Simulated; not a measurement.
# Ga2Ba3Cl2Pt5, a composed functional: a self-consistent calculation at fixed positions

Program: an electronic-structure code (development build), plane waves with its own PAW datasets. The cell is a known structure type with other elements put in, then strained and with its atoms displaced. It was generated, and needn't be a real material.

## Input

Lengths are in Å, energies in eV and positions fractional. Keys for the starting density, mixing and convergence are left out.

```yaml
crystal:
  lattice:
    - [-0.002297, 4.483651, 0.013831]
    - [4.510838, -0.002297, 0.006764]
    - [2.234547, 2.200348, -13.188575]
  atoms:
    - { symbol: Ga, position: [0.553793, 0.568811, 0.836774] }
    - { symbol: Ga, position: [0.402632, 0.43117, 0.165557] }
    - { symbol: Ba, position: [0.010539, 0.997358, 0.987628] }
    - { symbol: Ba, position: [0.174517, 0.155997, 0.666361] }
    - { symbol: Ba, position: [0.846778, 0.849917, 0.325602] }
    - { symbol: Cl, position: [0.698881, 0.731015, 0.588471] }
    - { symbol: Cl, position: [0.28569, 0.277221, 0.431929] }
    - { symbol: Pt, position: [0.510337, 0.490076, 0.994836] }
    - { symbol: Pt, position: [0.557652, 0.049878, 0.83067] }
    - { symbol: Pt, position: [0.077976, 0.579691, 0.817848] }
    - { symbol: Pt, position: [0.38243, 0.914501, 0.177398] }
    - { symbol: Pt, position: [0.912315, 0.391355, 0.178333] }
kpoints:
  mp_grid: { grid: [4, 4, 2], shift: [0.0, 0.5, 0.0] }
magnetization:
  spin_polarized: false
scf:
  occupations: { method: fermi_dirac }
  lower_state_search: "off"
hamiltonian:
  pseudopotentials: { kind: paw }
  xc: { exchange: { slater: 0.64, rpw86: 0.36 }, correlation: lda }
basis:
  ecutwfc: 420
```

## Result

- Free energy: -89342.4973 eV per cell, -7445.2081 eV per atom (its zero depends on the PAW datasets)
- Energy extrapolated to zero smearing: -89342.4508 eV per cell
- Valence electrons: 160
- k-points at the start of the run: 16
- Spin: not polarised

Electrons near each atom are the smooth valence density's integral over a sphere (radii in Å: Ga 1.40, Ba 1.40, Cl 1.28, Pt 1.40). The spheres may overlap, only waves up to 11 Å⁻¹ are summed, and the values aren't ionic charges.

| Atom | Electrons |
|---|---|
| Ga 1 | 13.94 |
| Ga 2 | 13.55 |
| Ba 3 | 7.51 |
| Ba 4 | 7.42 |
| Ba 5 | 7.45 |
| Cl 6 | 6.20 |
| Cl 7 | 6.19 |
| Pt 8 | 17.40 |
| Pt 9 | 17.31 |
| Pt 10 | 17.29 |
| Pt 11 | 17.25 |
| Pt 12 | 17.27 |

Long-wave Fourier components of the smooth valence density, as its integral over the cell times exp(-iG·r), in electrons:

| h k l | d, Å | Re | Im |
|---|---|---|---|
| 0 0 1 | 13.199 | 50.0 | 1.51 |
| 0 0 2 | 6.599 | -28.1 | 1.58 |
| 0 1 0 | 4.449 | -20.4 | -0.10 |
| 0 1 1 | 4.444 | -26.3 | -0.85 |
| 1 0 0 | 4.425 | -23.1 | -6.43 |
| 1 0 1 | 4.416 | -23.5 | -5.00 |
| 0 0 3 | 4.399 | -46.5 | 5.42 |
| 0 1 -1 | 4.019 | -9.43 | 0.48 |
| 0 1 2 | 4.009 | -12.3 | -2.28 |
| 1 0 -1 | 4.005 | -13.6 | 2.45 |
| 1 0 2 | 3.985 | -15.0 | 0.14 |
| 0 1 -2 | 3.435 | 5.82 | -3.18 |
| 1 0 -2 | 3.428 | 2.53 | 6.39 |
| 0 1 3 | 3.424 | 5.21 | 2.81 |

This state isn't known to be the ground state.
